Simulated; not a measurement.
# F2Pd6, a composed functional: a self-consistent calculation at fixed positions

Program: an electronic-structure code (development build), plane waves with its own PAW datasets. The cell is a known structure type with other elements put in, then strained and with its atoms displaced. It was generated, and needn't be a real material.

## Input

Lengths are in Å, energies in eV and positions fractional. Keys for the starting density, mixing and convergence are left out.

```yaml
crystal:
  lattice:
    - [5.549451, 0.031464, -0.047655]
    - [-2.747477, 4.765015, -0.090805]
    - [-0.038016, -0.105592, 4.409154]
  atoms:
    - { symbol: F, position: [0.331479, 0.677154, 0.260993] }
    - { symbol: F, position: [0.66096, 0.336395, 0.744855] }
    - { symbol: Pd, position: [0.833466, 0.66184, 0.257554] }
    - { symbol: Pd, position: [0.154624, 0.831685, 0.759445] }
    - { symbol: Pd, position: [0.327173, 0.1671, 0.237647] }
    - { symbol: Pd, position: [0.188773, 0.350125, 0.734998] }
    - { symbol: Pd, position: [0.840806, 0.158375, 0.251697] }
    - { symbol: Pd, position: [0.676394, 0.851316, 0.761642] }
kpoints:
  mp_grid: { grid: [2, 2, 3], shift: [0, 0, 0] }
magnetization:
  spin_polarized: false
scf:
  occupations: { method: methfessel_paxton, width: 0.0335 }
hamiltonian:
  pseudopotentials: { kind: paw }
  xc:
    exchange: hjs_pbesol
    correlation: pbesol
    exx: { coeff: 0.278, omega: 0.236 }
basis:
  ecutwfc: 420
```

## Result

The hybrid ran on the mesh above. Its free energy and density were then corrected to a 4×4×4 mesh, by adding the change that a PBEsol run showed between the two meshes.

- Free energy: -43174.9855 eV per cell, -5396.8732 eV per atom (its zero depends on the PAW datasets)
- Valence electrons: 122
- k-points at the start of the run: 8
- Spin: not polarised

Electrons near each atom are the smooth valence density's integral over a sphere (radii in Å: F 0.96, Pd 1.40). The spheres may overlap, only waves up to 11 Å⁻¹ are summed, and the values aren't ionic charges.

| Atom | Electrons |
|---|---|
| F 1 | 6.62 |
| F 2 | 6.62 |
| Pd 3 | 17.16 |
| Pd 4 | 17.19 |
| Pd 5 | 17.18 |
| Pd 6 | 17.16 |
| Pd 7 | 17.20 |
| Pd 8 | 17.18 |

Long-wave Fourier components of the smooth valence density, as its integral over the cell times exp(-iG·r), in electrons:

| h k l | d, Å | Re | Im |
|---|---|---|---|
| 1 0 0 | 4.821 | 9.57 | -0.68 |
| 0 1 0 | 4.776 | 9.09 | 0.42 |
| 1 -1 0 | 4.776 | 10.6 | 0.00 |
| 0 0 1 | 4.405 | 0.22 | -0.06 |
| 0 1 -1 | 3.318 | 14.0 | 1.57 |
| 1 0 -1 | 3.316 | -12.0 | 1.29 |
| 1 -1 1 | 3.253 | -10.4 | -1.48 |
| 1 -1 -1 | 3.223 | 10.5 | -1.33 |
| 1 0 1 | 3.191 | 9.74 | -1.25 |
| 0 1 1 | 3.164 | -8.38 | 0.23 |
| 1 1 0 | 2.775 | -10.8 | 4.61 |
| 2 -1 0 | 2.774 | -11.2 | -2.00 |
| 1 -2 0 | 2.749 | -11.2 | 4.30 |
| 2 0 0 | 2.410 | -34.6 | 1.44 |

This state isn't known to be the ground state.
